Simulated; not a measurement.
# C8Ca4, a composed functional: a self-consistent calculation at fixed positions

Program: an electronic-structure code (development build), plane waves with its own PAW datasets. The cell is strained, with displaced atoms. It was generated, and needn't be a real material.

## Input

Lengths are in Å, energies in eV and positions fractional. Keys for the starting density, mixing and convergence are left out.

```yaml
crystal:
  lattice:
    - [4.29836634, 6.04366397, 0.0078346]
    - [4.22482605, -6.00623822, -0.01947188]
    - [0.18043428, 0.22919805, -3.96713219]
  atoms:
    - { symbol: C, position: [0.3111087, 0.06141565, 0.8089085] }
    - { symbol: C, position: [0.68704715, 0.9371723, 0.20272093] }
    - { symbol: Ca, position: [0.51813449, 0.23183391, 0.28313912] }
    - { symbol: Ca, position: [0.48111916, 0.76490417, 0.71753655] }
    - { symbol: Ca, position: [0.98946335, 0.76560929, 0.21244963] }
    - { symbol: Ca, position: [0.01565805, 0.23315275, 0.79098775] }
    - { symbol: C, position: [0.18518733, 0.94004896, 0.68194033] }
    - { symbol: C, position: [0.80471261, 0.05667513, 0.31988396] }
    - { symbol: C, position: [0.75325669, 0.43427896, 0.67745211] }
    - { symbol: C, position: [0.24519641, 0.57134419, 0.30735636] }
    - { symbol: C, position: [0.75619381, 0.57222538, 0.81499149] }
    - { symbol: C, position: [0.24951548, 0.42942881, 0.18992025] }
kpoints:
  mp_grid: { grid: [3, 3, 5], shift: [0.5, 0.5, 0.0] }
magnetization:
  spin_polarized: false
scf:
  occupations: { method: cold, width: 0.2713 }
  lower_state_search: "off"
hamiltonian:
  pseudopotentials: { kind: paw }
  xc:
    exchange: { pbe: { weight: 1.0, kappa: 1.035, mu: 0.1861 } }
    correlation: pbe
basis:
  ecutwfc: 420
```

## Result

- Free energy: -9231.2157 eV per cell, -769.2680 eV per atom (its zero depends on the PAW datasets)
- Energy extrapolated to zero smearing: -9231.2157 eV per cell
- Valence electrons: 72
- k-points at the start of the run: 23
- Spin: not polarised

Electrons near each atom are the smooth valence density's integral over a sphere (radii in Å: C 1.06, Ca 1.40). The spheres may overlap, only waves up to 11 Å⁻¹ are summed, and the values aren't ionic charges.

| Atom | Electrons |
|---|---|
| C 1 | 4.41 |
| C 2 | 4.57 |
| Ca 3 | 8.39 |
| Ca 4 | 8.38 |
| Ca 5 | 8.41 |
| Ca 6 | 8.38 |
| C 7 | 4.41 |
| C 8 | 4.57 |
| C 9 | 4.53 |
| C 10 | 4.51 |
| C 11 | 4.53 |
| C 12 | 4.51 |

Long-wave Fourier components of the smooth valence density, as its integral over the cell times exp(-iG·r), in electrons:

| h k l | d, Å | Re | Im |
|---|---|---|---|
| 1 0 0 | 6.976 | 0.31 | -0.22 |
| 0 1 0 | 6.924 | 3.85 | 0.29 |
| 1 -1 0 | 6.016 | -0.69 | -0.15 |
| 1 1 0 | 4.257 | -0.10 | 0.18 |
| 0 0 1 | 3.967 | -0.12 | -0.30 |
| 2 -1 0 | 3.639 | 7.46 | -0.50 |
| 1 -2 0 | 3.617 | 0.06 | 0.30 |
| 1 0 1 | 3.557 | 5.51 | -0.25 |
| 2 0 0 | 3.488 | 5.44 | -0.49 |
| 0 2 0 | 3.462 | -9.87 | -0.39 |
| 0 1 1 | 3.451 | -0.38 | -0.11 |
| 0 1 -1 | 3.433 | -0.37 | 0.02 |
| 1 -1 1 | 3.399 | -1.09 | 0.59 |
| 1 0 -1 | 3.349 | 2.10 | -0.67 |

This state isn't known to be the ground state.
